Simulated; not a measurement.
# Hf4Si4Se4, r2SCAN: a self-consistent calculation at fixed positions

Program: an electronic-structure code (development build), plane waves with its own PAW datasets. The cell is a slab in vacuum. It was generated, and needn't be a real material.

## Input

Lengths are in Å, energies in eV and positions fractional. Keys for the starting density, mixing and convergence are left out.

```yaml
crystal:
  lattice:
    - [5.136183, 0.0, 0.0]
    - [3.265628, 8.450889, 0.0]
    - [0.0, 0.0, 20.78864004]
  atoms:
    - { symbol: Hf, position: [0.870687, 0.226614, 0.40887716] }
    - { symbol: Hf, position: [0.383733, 0.145473, 0.53115653] }
    - { symbol: Hf, position: [0.144313, 0.678017, 0.47441112] }
    - { symbol: Hf, position: [0.673845, 0.591503, 0.59112285] }
    - { symbol: Si, position: [0.763228, 0.96599, 0.44298891] }
    - { symbol: Si, position: [0.261132, 0.874662, 0.56061377] }
    - { symbol: Si, position: [0.276253, 0.959212, 0.43840764] }
    - { symbol: Si, position: [0.770983, 0.883124, 0.55954871] }
    - { symbol: Se, position: [0.717451, 0.560051, 0.45423562] }
    - { symbol: Se, position: [0.222732, 0.468783, 0.57858746] }
    - { symbol: Se, position: [0.331754, 0.347982, 0.42464825] }
    - { symbol: Se, position: [0.840613, 0.270375, 0.54503902] }
kpoints:
  mp_grid: { grid: [4, 2, 1], shift: [0.0, 0.5, 0.0] }
magnetization:
  spin_polarized: false
scf:
  occupations: { method: fermi_dirac, width: 0.0311 }
  lower_state_search: "off"
hamiltonian:
  pseudopotentials: { kind: paw }
  xc: r2scan
efield:
  axis: 3
  dipole_correction: true
basis:
  ecutwfc: 500
```

## Result

- Free energy: -87404.3227 eV per cell, -7283.6936 eV per atom (its zero depends on the PAW datasets)
- Energy extrapolated to zero smearing: -87404.3054 eV per cell
- Valence electrons: 184
- k-points at the start of the run: 4
- Spin: not polarised

Electrons near each atom are the smooth valence density's integral over a sphere (radii in Å: Hf 1.40, Si 1.40, Se 1.40). The spheres may overlap, only waves up to 11 Å⁻¹ are summed, and the values aren't ionic charges.

| Atom | Electrons |
|---|---|
| Hf 1 | 23.86 |
| Hf 2 | 23.99 |
| Hf 3 | 23.87 |
| Hf 4 | 23.77 |
| Si 5 | 3.45 |
| Si 6 | 3.36 |
| Si 7 | 3.36 |
| Si 8 | 3.46 |
| Se 9 | 15.11 |
| Se 10 | 15.16 |
| Se 11 | 15.16 |
| Se 12 | 15.16 |

Long-wave Fourier components of the smooth valence density, as the integral over the cell of the density times exp(-iG·r), in electrons:

| h k l | d, Å | Re | Im |
|---|---|---|---|
| 0 0 1 | 20.789 | -167 | 1.13 |
| 0 0 2 | 10.394 | 122 | -1.91 |
| 0 1 0 | 8.451 | -40.3 | -26.5 |
| 0 1 1 | 7.829 | 22.9 | 14.6 |
| 0 1 -1 | 7.829 | 47.4 | 31.4 |
| 0 0 3 | 6.929 | -62.4 | 2.14 |
| 0 1 2 | 6.557 | -3.94 | -1.62 |
| 0 1 -2 | 6.557 | -38.8 | -25.6 |
| 0 1 3 | 5.359 | -8.15 | -6.90 |
| 0 1 -3 | 5.359 | 14.7 | 9.33 |
| 0 0 4 | 5.197 | 6.90 | -1.86 |
| 1 1 0 | 5.015 | 1.25 | -7.38 |
| 1 1 1 | 4.875 | 5.33 | -7.89 |
| 1 1 -1 | 4.875 | -5.31 | 16.5 |

This state isn't known to be the ground state.
